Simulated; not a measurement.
# Pt2Zr2Pb2H2Br, r2SCAN: a self-consistent calculation at fixed positions

Program: an electronic-structure code (development build), plane waves with its own PAW datasets. The cell is a stack of two films. It was generated, and needn't be a real material.

## Input

Lengths are in Å, energies in eV and positions fractional. Keys for the starting density, mixing and convergence are left out.

```yaml
crystal:
  lattice:
    - [3.733487, -0.001523, -0.00691]
    - [0.001523, -3.73678, -0.002035]
    - [-0.025712, 0.007573, 13.939721]
  atoms:
    - { symbol: Pt, position: [0.430412, 0.172469, 0.067079] }
    - { symbol: Pt, position: [0.43811, 0.157451, 0.245281] }
    - { symbol: Zr, position: [0.920542, 0.644234, 0.166722] }
    - { symbol: Zr, position: [0.030283, 0.765953, 0.349398] }
    - { symbol: Pb, position: [0.984345, 0.641085, 0.740008] }
    - { symbol: Pb, position: [0.492995, 0.169164, 0.509301] }
    - { symbol: H, position: [0.97899, 0.23036, 0.623876] }
    - { symbol: H, position: [0.534239, 0.665419, 0.618294] }
    - { symbol: Br, position: [0.464915, 0.141159, 0.893285] }
kpoints:
  mp_grid: { grid: [5, 5, 2], shift: [0.5, 0.0, 0.5] }
magnetization:
  spin_polarized: false
scf:
  occupations: { method: fermi_dirac, width: 0.0393 }
  lower_state_search: "off"
hamiltonian:
  pseudopotentials: { kind: paw }
  xc: r2scan
basis:
  ecutwfc: 500
```

## Result

- Free energy: -60130.6339 eV per cell, -6681.1815 eV per atom (its zero depends on the PAW datasets)
- Energy extrapolated to zero smearing: -60130.6181 eV per cell
- Valence electrons: 97
- k-points at the start of the run: 25
- Spin: not polarised

Electrons near each atom are the smooth valence density's integral over a sphere (radii in Å: Pt 1.40, Zr 1.40, Pb 1.40, H 0.66, Br 1.40). The spheres may overlap, only waves up to 11 Å⁻¹ are summed, and the values aren't ionic charges.

| Atom | Electrons |
|---|---|
| Pt 1 | 17.08 |
| Pt 2 | 17.26 |
| Zr 3 | 10.05 |
| Zr 4 | 10.07 |
| Pb 5 | 11.82 |
| Pb 6 | 11.94 |
| H 7 | 0.59 |
| H 8 | 0.58 |
| Br 9 | 6.16 |

Long-wave Fourier components of the smooth valence density, as its integral over the cell times exp(-iG·r), in electrons:

| h k l | d, Å | Re | Im |
|---|---|---|---|
| 0 0 1 | 13.940 | 5.07 | -24.3 |
| 0 0 2 | 6.970 | -12.3 | -11.3 |
| 0 0 3 | 4.646 | -6.55 | -4.36 |
| 0 1 0 | 3.737 | 10.3 | -13.2 |
| 1 0 0 | 3.733 | -14.0 | -8.38 |
| 0 1 -1 | 3.610 | 10.0 | 3.41 |
| 1 0 -1 | 3.610 | -0.67 | -14.2 |
| 0 1 1 | 3.608 | -7.85 | -16.9 |
| 1 0 1 | 3.603 | -12.0 | 8.21 |
| 0 0 4 | 3.485 | 13.7 | -7.35 |
| 1 0 -2 | 3.296 | -19.0 | -7.85 |
| 0 1 -2 | 3.295 | 16.3 | -17.8 |
| 0 1 2 | 3.292 | 0.75 | -13.5 |
| 1 0 2 | 3.286 | -17.1 | 5.20 |

This state isn't known to be the ground state.
